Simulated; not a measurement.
# TbCd, a composed functional: a self-consistent calculation at fixed positions

Program: an electronic-structure code (development build), plane waves with its own PAW datasets. The cell matches entry 1524580 of the Crystallography Open Database, at 1.028 times its volume per atom.

## Input

Lengths are in Å, energies in eV and positions fractional. Keys for the starting density, mixing and convergence are left out.

```yaml
crystal:
  lattice:
    - [3.76842506, 0.0, 0.0]
    - [0.0, 3.76842506, 0.0]
    - [0.0, 0.0, 3.76842506]
  atoms:
    - { symbol: Tb, position: [0.0, 0.0, 0.0] }
    - { symbol: Cd, position: [0.5, 0.5, 0.5] }
kpoints:
  mp_grid: { grid: [5, 5, 5], shift: [0.5, 0.5, 0.5] }
magnetization:
  spin_polarized: false
scf:
  occupations: { method: gaussian, width: 0.1894 }
  lower_state_search: "off"
hamiltonian:
  pseudopotentials: { kind: paw }
  xc: { exchange: { b88: 0.26, pbe: 0.74 }, correlation: lda }
basis:
  ecutwfc: 420
```

## Result

- Free energy: -18336.3988 eV per cell, -9168.1994 eV per atom (its zero depends on the PAW datasets)
- Energy extrapolated to zero smearing: -18336.2428 eV per cell
- Valence electrons: 39
- k-points at the start of the run: 10
- Spin: not polarised

Electrons near each atom are the smooth valence density's integral over a sphere (radii in Å: Tb 1.40, Cd 1.40). The spheres may overlap, only waves up to 11 Å⁻¹ are summed, and the values aren't ionic charges.

| Atom | Electrons |
|---|---|
| Tb 1 | 16.89 |
| Cd 2 | 18.88 |

Long-wave Fourier components of the smooth valence density, as its integral over the cell times exp(-iG·r), in electrons:

| h k l | d, Å | Re | Im |
|---|---|---|---|
| 0 0 1 | 3.768 | -1.87 | 0.00 |
| 0 1 0 | 3.768 | -1.87 | 0.00 |
| 1 0 0 | 3.768 | -1.87 | 0.00 |
| 0 1 1 | 2.665 | 22.9 | 0.00 |
| 0 1 -1 | 2.665 | 22.9 | 0.00 |
| 1 0 1 | 2.665 | 22.9 | 0.00 |
| 1 0 -1 | 2.665 | 22.9 | 0.00 |
| 1 1 0 | 2.665 | 22.9 | 0.00 |
| 1 -1 0 | 2.665 | 22.9 | 0.00 |
| 1 1 1 | 2.176 | -1.39 | 0.00 |
| 1 1 -1 | 2.176 | -1.39 | 0.00 |
| 1 -1 1 | 2.176 | -1.39 | 0.00 |
| 1 -1 -1 | 2.176 | -1.39 | 0.00 |
| 0 0 2 | 1.884 | 15.7 | 0.00 |

A later search on this cell and these settings reached a state 59 meV per atom lower, so the state above isn't the ground state.
